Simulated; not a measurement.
# CaCuSi, PBE: a self-consistent calculation at fixed positions

Program: an electronic-structure code (development build), plane waves with its own PAW datasets. The cell is a crystal's, with a point defect. It was generated, and needn't be a real material.

## Input

Lengths are in Å, energies in eV and positions fractional. Keys for the starting density, mixing and convergence are left out.

```yaml
crystal:
  lattice:
    - [4.223292, 0.03783, -0.053032]
    - [0.03783, 4.446438, 0.108207]
    - [-0.043696, 0.089159, 3.424147]
  atoms:
    - { symbol: Ca, position: [0.527615, 0.509061, 0.505578] }
    - { symbol: Cu, position: [0.972377, 0.920479, 0.975741] }
    - { symbol: Si, position: [0.52166, 0.971743, 0.057485] }
kpoints:
  mp_grid: { grid: [4, 4, 5], shift: [0.5, 0.5, 0.5] }
magnetization:
  spin_polarized: false
scf:
  occupations: { method: fermi_dirac }
  lower_state_search: "off"
hamiltonian:
  pseudopotentials: { kind: paw }
  xc: pbe
basis:
  ecutwfc: 420
```

## Result

- Free energy: -9076.8296 eV per cell, -3025.6099 eV per atom (its zero depends on the PAW datasets)
- Energy extrapolated to zero smearing: -9076.8102 eV per cell
- Valence electrons: 33
- k-points at the start of the run: 40
- Spin: not polarised

Electrons near each atom are the smooth valence density's integral over a sphere (radii in Å: Ca 1.40, Cu 1.40, Si 1.40). The spheres may overlap, only waves up to 11 Å⁻¹ are summed, and the values aren't ionic charges.

| Atom | Electrons |
|---|---|
| Ca 1 | 8.60 |
| Cu 2 | 18.79 |
| Si 3 | 3.94 |

Long-wave Fourier components of the smooth valence density, as its integral over the cell times exp(-iG·r), in electrons:

| h k l | d, Å | Re | Im |
|---|---|---|---|
| 0 1 0 | 4.441 | 9.67 | 8.85 |
| 1 0 0 | 4.222 | 6.94 | 4.42 |
| 0 0 1 | 3.420 | 10.6 | 1.97 |
| 1 1 0 | 3.089 | 16.0 | 7.84 |
| 1 -1 0 | 3.032 | 18.5 | -4.95 |
| 0 1 1 | 2.779 | 17.1 | 7.88 |
| 1 0 -1 | 2.692 | 18.1 | -0.51 |
| 0 1 -1 | 2.646 | 18.3 | 4.95 |
| 1 0 1 | 2.624 | 17.2 | 3.67 |
| 1 -1 -1 | 2.331 | 6.48 | -5.39 |
| 1 1 1 | 2.311 | 3.95 | 10.5 |
| 1 1 -1 | 2.274 | 6.30 | 6.93 |
| 0 2 0 | 2.221 | 10.8 | 9.92 |
| 1 -1 1 | 2.211 | 7.76 | -1.27 |

This state isn't known to be the ground state.
